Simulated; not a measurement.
# Li2LaBr8Hf, PBE with spin-orbit coupling: a self-consistent calculation at fixed positions

Program: an electronic-structure code (development build), plane waves with its own PAW datasets. The cell is a known structure type with other elements put in, then strained and with its atoms displaced. It was generated, and needn't be a real material.

## Input

Lengths are in Å, energies in eV and positions fractional. Keys for the starting density, mixing and convergence are left out.

```yaml
crystal:
  lattice:
    - [0.041349, 6.505013, -0.102559]
    - [6.616828, 0.041349, 0.057923]
    - [3.269394, 3.378875, -7.016736]
  atoms:
    - { symbol: Li, position: [0.494654, 0.507721, 0.996354] }
    - { symbol: La, position: [0.002153, 0.007493, 0.999112] }
    - { symbol: Br, position: [0.572166, 0.700039, 0.16792] }
    - { symbol: Br, position: [0.308887, 0.740444, 0.816831] }
    - { symbol: Br, position: [0.265979, 0.12032, 0.182149] }
    - { symbol: Br, position: [0.872588, 0.454779, 0.818159] }
    - { symbol: Br, position: [0.010917, 0.595828, 0.37309] }
    - { symbol: Br, position: [0.384418, 0.356586, 0.64695] }
    - { symbol: Br, position: [0.640725, 0.038803, 0.351793] }
    - { symbol: Br, position: [0.968746, 0.000551, 0.643069] }
    - { symbol: Hf, position: [0.250223, 0.757526, 0.501523] }
    - { symbol: Li, position: [0.736875, 0.257257, 0.503477] }
kpoints:
  mp_grid: { grid: [3, 3, 3], shift: [0.0, 0.5, 0.5] }
magnetization:
  noncollinear: true
  spin_orbit: true
scf:
  occupations: { method: fermi_dirac }
hamiltonian:
  pseudopotentials: { kind: paw_fr }
  xc: pbe
basis:
  ecutwfc: 420
```

## Result

- Free energy: -44690.0126 eV per cell, -3724.1677 eV per atom (its zero depends on the PAW datasets)
- Energy extrapolated to zero smearing: -44689.9109 eV per cell
- Valence electrons: 99
- k-points at the start of the run: 14
- Spin: spinor wavefunctions, with every site's spin moment under 0.01 μB

Electrons near each atom are the smooth valence density's integral over a sphere (radii in Å: Li 1.40, La 1.40, Br 1.40, Hf 1.40). The spheres may overlap, only waves up to 11 Å⁻¹ are summed, and the values aren't ionic charges.

| Atom | Electrons |
|---|---|
| Li 1 | 2.92 |
| La 2 | 8.16 |
| Br 3 | 6.17 |
| Br 4 | 6.18 |
| Br 5 | 6.17 |
| Br 6 | 6.19 |
| Br 7 | 6.18 |
| Br 8 | 6.20 |
| Br 9 | 6.20 |
| Br 10 | 6.19 |
| Hf 11 | 23.89 |
| Li 12 | 2.90 |

Long-wave Fourier components of the smooth valence density, as its integral over the cell times exp(-iG·r), in electrons:

| h k l | d, Å | Re | Im |
|---|---|---|---|
| 0 0 1 | 6.991 | -19.7 | 1.02 |
| 0 1 0 | 6.021 | 6.12 | 23.1 |
| 1 0 1 | 5.967 | 4.82 | 24.4 |
| 0 1 1 | 5.940 | 3.63 | -23.6 |
| 1 0 0 | 5.827 | 4.88 | -23.5 |
| 1 1 1 | 4.668 | -15.0 | 0.53 |
| 1 -1 0 | 4.607 | -15.2 | -1.07 |
| 1 -1 1 | 3.909 | 28.9 | 1.41 |
| 1 1 2 | 3.900 | 27.1 | -1.24 |
| 1 1 0 | 3.865 | 26.6 | -1.77 |
| 1 0 2 | 3.845 | -0.58 | -10.7 |
| 0 1 -1 | 3.842 | -0.93 | -9.94 |
| 1 -1 -1 | 3.788 | 27.8 | 1.44 |
| 0 1 2 | 3.779 | -0.67 | 11.0 |

A later search on this cell and these settings reached a state 6.6 meV per atom lower, so the state above isn't the ground state.
